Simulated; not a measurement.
# Zn6Ge3La2, PBE: a self-consistent calculation at fixed positions

Program: an electronic-structure code (development build), plane waves with its own PAW datasets. The cell is strained, with displaced atoms. It was generated, and needn't be a real material.

## Input

Lengths are in Å, energies in eV and positions fractional. Keys for the starting density, mixing and convergence are left out.

```yaml
crystal:
  lattice:
    - [7.630359, 0.053859, 0.288853]
    - [-3.768537, 6.832244, -0.367332]
    - [0.155488, -0.138551, 4.102497]
  atoms:
    - { symbol: Zn, position: [0.178111, 0.993785, 0.984194] }
    - { symbol: Zn, position: [0.801175, 0.79423, 0.983123] }
    - { symbol: Zn, position: [0.020858, 0.200094, 0.995773] }
    - { symbol: Ge, position: [0.38181, 0.99679, 0.446958] }
    - { symbol: Ge, position: [0.61975, 0.627961, 0.530636] }
    - { symbol: Ge, position: [0.026288, 0.380654, 0.524844] }
    - { symbol: La, position: [0.349128, 0.669881, 0.976471] }
    - { symbol: La, position: [0.660326, 0.337586, 0.006224] }
    - { symbol: Zn, position: [0.706426, 0.016832, 0.494819] }
    - { symbol: Zn, position: [0.309947, 0.320073, 0.505088] }
    - { symbol: Zn, position: [0.996725, 0.727838, 0.517154] }
kpoints:
  mp_grid: { grid: [3, 3, 5], shift: [0.5, 0.0, 0.5] }
magnetization:
  spin_polarized: false
scf:
  occupations: { method: fermi_dirac }
  lower_state_search: "off"
hamiltonian:
  pseudopotentials: { kind: paw }
  xc: pbe
basis:
  ecutwfc: 420
```

## Result

- Free energy: -45302.9034 eV per cell, -4118.4458 eV per atom (its zero depends on the PAW datasets)
- Energy extrapolated to zero smearing: -45302.8599 eV per cell
- Valence electrons: 136
- k-points at the start of the run: 23
- Spin: not polarised

Electrons near each atom are the smooth valence density's integral over a sphere (radii in Å: Zn 1.40, Ge 1.40, La 1.40). The spheres may overlap, only waves up to 11 Å⁻¹ are summed, and the values aren't ionic charges.

| Atom | Electrons |
|---|---|
| Zn 1 | 11.45 |
| Zn 2 | 11.50 |
| Zn 3 | 11.41 |
| Ge 4 | 13.12 |
| Ge 5 | 13.29 |
| Ge 6 | 13.12 |
| La 7 | 8.31 |
| La 8 | 8.24 |
| Zn 9 | 11.21 |
| Zn 10 | 11.38 |
| Zn 11 | 11.26 |

Long-wave Fourier components of the smooth valence density, as its integral over the cell times exp(-iG·r), in electrons:

| h k l | d, Å | Re | Im |
|---|---|---|---|
| 0 1 0 | 6.847 | 7.93 | 1.30 |
| 1 0 0 | 6.704 | 7.29 | -2.06 |
| 1 -1 0 | 6.605 | 13.6 | 1.78 |
| 0 0 1 | 4.087 | -20.7 | 4.21 |
| 1 1 0 | 3.946 | -16.8 | -12.1 |
| 1 -2 0 | 3.885 | -24.7 | -18.7 |
| 2 -1 0 | 3.807 | -10.2 | 12.6 |
| 1 -1 1 | 3.640 | 8.45 | 2.42 |
| 0 1 -1 | 3.618 | 13.0 | 5.93 |
| 1 0 1 | 3.544 | 9.50 | 4.61 |
| 1 0 -1 | 3.437 | 13.9 | -3.91 |
| 0 2 0 | 3.424 | -5.65 | 3.34 |
| 0 1 1 | 3.410 | 7.81 | -5.39 |
| 2 0 0 | 3.352 | -1.43 | -5.29 |

This state isn't known to be the ground state.
